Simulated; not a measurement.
# Ba4As4Zn2, r2SCAN: a self-consistent calculation at fixed positions

Program: an electronic-structure code (development build), plane waves with its own PAW datasets. The cell is a slab in vacuum. It was generated, and needn't be a real material.

## Input

Lengths are in Å, energies in eV and positions fractional. Keys for the starting density, mixing and convergence are left out.

```yaml
crystal:
  lattice:
    - [6.520097, 0.0, 0.0]
    - [3.300468, 7.509398, 0.0]
    - [0.0, 0.0, 22.39880856]
  atoms:
    - { symbol: Ba, position: [0.724609, 0.486152, 0.5125335] }
    - { symbol: Ba, position: [0.403767, 0.18876, 0.4285353] }
    - { symbol: Ba, position: [0.32339, 0.336684, 0.62051553] }
    - { symbol: Ba, position: [0.03668, 0.933538, 0.59317253] }
    - { symbol: As, position: [0.960493, 0.097845, 0.44404674] }
    - { symbol: As, position: [0.212725, 0.587244, 0.49910171] }
    - { symbol: As, position: [0.530261, 0.918806, 0.55605634] }
    - { symbol: As, position: [0.596141, 0.764707, 0.37948447] }
    - { symbol: Zn, position: [0.816586, 0.845402, 0.4739668] }
    - { symbol: Zn, position: [0.338628, 0.847791, 0.46826291] }
kpoints:
  mp_grid: { grid: [3, 3, 1], shift: [0.5, 0.0, 0.0] }
magnetization:
  spin_polarized: false
scf:
  occupations: { method: cold, width: 0.0132 }
  lower_state_search: "off"
hamiltonian:
  pseudopotentials: { kind: paw }
  xc: r2scan
efield:
  axis: 3
  dipole_correction: true
basis:
  ecutwfc: 500
```

## Result

- Free energy: -49972.4735 eV per cell, -4997.2473 eV per atom (its zero depends on the PAW datasets)
- Energy extrapolated to zero smearing: -49972.4729 eV per cell
- Valence electrons: 124
- k-points at the start of the run: 5
- Spin: not polarised

Electrons near each atom are the smooth valence density's integral over a sphere (radii in Å: Ba 1.40, As 1.40, Zn 1.40). The spheres may overlap, only waves up to 11 Å⁻¹ are summed, and the values aren't ionic charges.

| Atom | Electrons |
|---|---|
| Ba 1 | 7.38 |
| Ba 2 | 7.36 |
| Ba 3 | 7.31 |
| Ba 4 | 7.35 |
| As 5 | 14.01 |
| As 6 | 14.08 |
| As 7 | 14.12 |
| As 8 | 13.82 |
| Zn 9 | 11.21 |
| Zn 10 | 11.37 |

Long-wave Fourier components of the smooth valence density, as the integral over the cell of the density times exp(-iG·r), in electrons:

| h k l | d, Å | Re | Im |
|---|---|---|---|
| 0 0 1 | 22.399 | -111 | -6.13 |
| 0 0 2 | 11.199 | 78.1 | 11.3 |
| 0 1 0 | 7.509 | 24.1 | 26.9 |
| 0 0 3 | 7.466 | -41.2 | -14.2 |
| 0 1 1 | 7.120 | -14.0 | -28.3 |
| 0 1 -1 | 7.120 | -29.2 | -21.3 |
| 0 1 2 | 6.237 | 5.57 | 25.4 |
| 0 1 -2 | 6.237 | 23.3 | 13.5 |
| 1 1 0 | 5.992 | -7.14 | -3.30 |
| 1 0 0 | 5.969 | -12.7 | -3.64 |
| 1 1 1 | 5.789 | -5.82 | 2.97 |
| 1 1 -1 | 5.789 | 14.4 | 0.85 |
| 1 0 1 | 5.768 | 17.2 | 6.59 |
| 1 0 -1 | 5.768 | 1.19 | 0.94 |

This state isn't known to be the ground state.
